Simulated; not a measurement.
# ZnLa, r2SCAN0: a self-consistent calculation at fixed positions

Program: an electronic-structure code (development build), plane waves with its own PAW datasets. The cell is a known structure type with other elements put in, at an estimated volume. It was generated, and needn't be a real material.

## Input

Lengths are in Å, energies in eV and positions fractional. Keys for the starting density, mixing and convergence are left out.

```yaml
crystal:
  lattice:
    - [3.581022, 0.0, 0.0]
    - [0.0, 3.581022, 0.0]
    - [0.0, 0.0, 3.581022]
  atoms:
    - { symbol: Zn, position: [0.0, 0.0, 0.0] }
    - { symbol: La, position: [0.5, 0.5, 0.5] }
kpoints:
  mp_grid: { grid: [3, 3, 3], shift: [0, 0, 0] }
magnetization:
  spin_polarized: false
scf:
  occupations: { method: fermi_dirac }
hamiltonian:
  pseudopotentials: { kind: paw }
  xc: r2scan0
basis:
  ecutwfc: 500
```

## Result

The hybrid ran on the mesh above. Its free energy and density were then corrected to a 5×5×5 mesh, by adding the change that an r2SCAN run showed between the two meshes.

- Free energy: -9589.1773 eV per cell, -4794.5886 eV per atom (its zero depends on the PAW datasets)
- Valence electrons: 23
- k-points at the start of the run: 4
- Spin: not polarised

Electrons near each atom are the smooth valence density's integral over a sphere (radii in Å: Zn 1.40, La 1.40). The spheres may overlap, only waves up to 11 Å⁻¹ are summed, and the values aren't ionic charges.

| Atom | Electrons |
|---|---|
| Zn 1 | 11.33 |
| La 2 | 8.36 |

Long-wave Fourier components of the smooth valence density, as its integral over the cell times exp(-iG·r), in electrons:

| h k l | d, Å | Re | Im |
|---|---|---|---|
| 0 0 1 | 3.581 | 4.12 | 0.00 |
| 0 1 0 | 3.581 | 4.12 | 0.00 |
| 1 0 0 | 3.581 | 4.12 | 0.00 |
| 0 1 1 | 2.532 | 10.4 | 0.00 |
| 0 1 -1 | 2.532 | 10.4 | 0.00 |
| 1 0 1 | 2.532 | 10.4 | 0.00 |
| 1 0 -1 | 2.532 | 10.4 | 0.00 |
| 1 1 0 | 2.532 | 10.4 | 0.00 |
| 1 -1 0 | 2.532 | 10.4 | 0.00 |
| 1 1 1 | 2.067 | 4.89 | 0.00 |
| 1 1 -1 | 2.067 | 4.89 | 0.00 |
| 1 -1 1 | 2.067 | 4.89 | 0.00 |
| 1 -1 -1 | 2.067 | 4.89 | 0.00 |
| 0 0 2 | 1.790 | 6.66 | 0.00 |

A later search on this cell and these settings reached a state 3.8 meV per atom lower, so the state above isn't the ground state.
